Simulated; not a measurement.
# Cs2Tm2Cd2In6, r2SCAN: a self-consistent calculation at fixed positions

Program: an electronic-structure code (development build), plane waves with its own PAW datasets. The cell is a known structure type with other elements put in, at an estimated volume. It was generated, and needn't be a real material.

## Input

Lengths are in Å, energies in eV and positions fractional. Keys for the starting density, mixing and convergence are left out.

```yaml
crystal:
  lattice:
    - [4.31175, 0.0, 0.0]
    - [2.155875, -8.137859, 0.0]
    - [0.0, 0.0, -11.314836]
  atoms:
    - { symbol: Cs, position: [0.2519, 0.4962, 0.25] }
    - { symbol: Cs, position: [0.7481, 0.5038, 0.75] }
    - { symbol: Tm, position: [0.0, 0.0, 0.5] }
    - { symbol: Tm, position: [0.0, 0.0, 0.0] }
    - { symbol: Cd, position: [0.45906, 0.08188, 0.75] }
    - { symbol: Cd, position: [0.54094, 0.91812, 0.25] }
    - { symbol: In, position: [0.37745, 0.2451, 0.54389] }
    - { symbol: In, position: [0.62255, 0.7549, 0.04389] }
    - { symbol: In, position: [0.62255, 0.7549, 0.45611] }
    - { symbol: In, position: [0.37745, 0.2451, 0.95611] }
    - { symbol: In, position: [0.06366, 0.87268, 0.75] }
    - { symbol: In, position: [0.93634, 0.12732, 0.25] }
kpoints:
  mp_grid: { grid: [4, 3, 2], shift: [0.0, 0.0, 0.0] }
magnetization:
  spin_polarized: false
scf:
  occupations: { method: fermi_dirac }
  lower_state_search: standard
hamiltonian:
  pseudopotentials: { kind: paw }
  xc: r2scan
basis:
  ecutwfc: 500
```

## Result

- Free energy: -87421.7930 eV per cell, -7285.1494 eV per atom (its zero depends on the PAW datasets)
- Energy extrapolated to zero smearing: -87421.4346 eV per cell
- Valence electrons: 182
- k-points at the start of the run: 14
- Spin: not polarised

Electrons near each atom are the smooth valence density's integral over a sphere (radii in Å: Cs 1.40, Tm 1.40, Cd 1.40, In 1.40). The spheres may overlap, only waves up to 11 Å⁻¹ are summed, and the values aren't ionic charges.

| Atom | Electrons |
|---|---|
| Cs 1 | 6.71 |
| Cs 2 | 6.71 |
| Tm 3 | 20.95 |
| Tm 4 | 20.95 |
| Cd 5 | 18.91 |
| Cd 6 | 18.91 |
| In 7 | 11.47 |
| In 8 | 11.47 |
| In 9 | 11.47 |
| In 10 | 11.47 |
| In 11 | 11.52 |
| In 12 | 11.52 |

Long-wave Fourier components of the smooth valence density, as its integral over the cell times exp(-iG·r), in electrons:

| h k l | d, Å | Re | Im |
|---|---|---|---|
| 0 1 0 | 8.138 | 78.8 | 0.00 |
| 0 1 1 | 6.607 | 13.6 | 0.00 |
| 0 1 -1 | 6.607 | -13.6 | 0.00 |
| 0 0 2 | 5.657 | 7.91 | 0.00 |
| 0 1 2 | 4.645 | 6.88 | 0.00 |
| 0 1 -2 | 4.645 | 6.88 | 0.00 |
| 1 0 0 | 4.168 | -4.15 | 0.00 |
| 1 1 0 | 4.168 | -4.15 | 0.00 |
| 0 2 0 | 4.069 | 23.9 | 0.00 |
| 1 0 1 | 3.911 | 12.9 | 0.00 |
| 1 0 -1 | 3.911 | -12.9 | 0.00 |
| 1 1 1 | 3.911 | -12.9 | 0.00 |
| 1 1 -1 | 3.911 | 12.9 | 0.00 |
| 0 2 1 | 3.829 | 9.41 | 0.00 |

This state isn't known to be the ground state.
